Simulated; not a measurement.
# Fe2S2, r2SCAN +U: a self-consistent calculation at fixed positions

Program: an electronic-structure code (development build), plane waves with its own PAW datasets. The cell is a known structure type with other elements put in, at an estimated volume. It was generated, and needn't be a real material.

## Input

Lengths are in Å, energies in eV and positions fractional. Keys for the starting density, mixing and convergence are left out.

```yaml
crystal:
  lattice:
    - [3.743099, 0.0, 0.0]
    - [-1.871549, 3.241619, 0.0]
    - [0.0, 0.0, 6.110826]
  atoms:
    - { symbol: Fe, position: [0.33333, 0.66667, 0.0], spin: 4.0 }
    - { symbol: Fe, position: [0.66666, 0.33333, 0.5], spin: -4.0 }
    - { symbol: S, position: [0.33333, 0.66667, 0.385] }
    - { symbol: S, position: [0.66666, 0.33333, 0.885] }
kpoints:
  mp_grid: { grid: [6, 6, 3], shift: [0.0, 0.0, 0.0] }
magnetization:
  spin_polarized: true
scf:
  occupations: { method: fermi_dirac }
hamiltonian:
  pseudopotentials: { kind: paw }
  xc: r2scan
  hubbard:
    projectors: all-electron-ortho-atomic
    sites: [{ species: Fe, l: d, u_eff: 6.78 }]
basis:
  ecutwfc: 500
```

## Result

- Free energy: -10782.0632 eV per cell, -2695.5158 eV per atom (its zero depends on the PAW datasets)
- Energy extrapolated to zero smearing: -10782.0632 eV per cell
- Valence electrons: 44
- k-points at the start of the run: 56 (the crystal's symmetry wasn't imposed)
- Spin: collinear
- Total spin moment of the cell: about 0.0 μB

Electrons near each atom are the smooth valence density's integral over a sphere (radii in Å: Fe 1.40, S 1.32). The spheres may overlap, only waves up to 11 Å⁻¹ are summed, and the values aren't ionic charges. The spin moments are the program's own, from other spheres that don't overlap.

| Atom | Electrons | Spin moment, μB |
|---|---|---|
| Fe 1 | 15.50 | 3.50 |
| Fe 2 | 15.50 | -3.50 |
| S 3 | 5.72 | -0.02 |
| S 4 | 5.72 | 0.02 |

Long-wave Fourier components of the smooth valence density, as the integral over the cell of the density times exp(-iG·r), in electrons:

| h k l | d, Å | Re | Im |
|---|---|---|---|
| 1 0 0 | 3.242 | -14.8 | 0.00 |
| 0 1 0 | 3.242 | -14.9 | 0.00 |
| 1 -1 0 | 3.242 | -14.8 | 0.00 |
| 0 0 2 | 3.055 | 23.5 | 5.58 |
| 1 0 1 | 2.864 | -2.88 | -15.8 |
| 1 0 -1 | 2.864 | 2.88 | -15.8 |
| 0 1 1 | 2.864 | 2.80 | 15.9 |
| 0 1 -1 | 2.864 | -2.80 | 15.9 |
| 1 -1 1 | 2.864 | 2.88 | 15.8 |
| 1 -1 -1 | 2.864 | -2.88 | 15.8 |
| 1 0 2 | 2.223 | -9.44 | -1.32 |
| 1 0 -2 | 2.223 | -9.44 | 1.31 |
| 0 1 2 | 2.223 | -9.46 | -1.03 |
| 0 1 -2 | 2.223 | -9.46 | 1.03 |

This state isn't known to be the ground state.
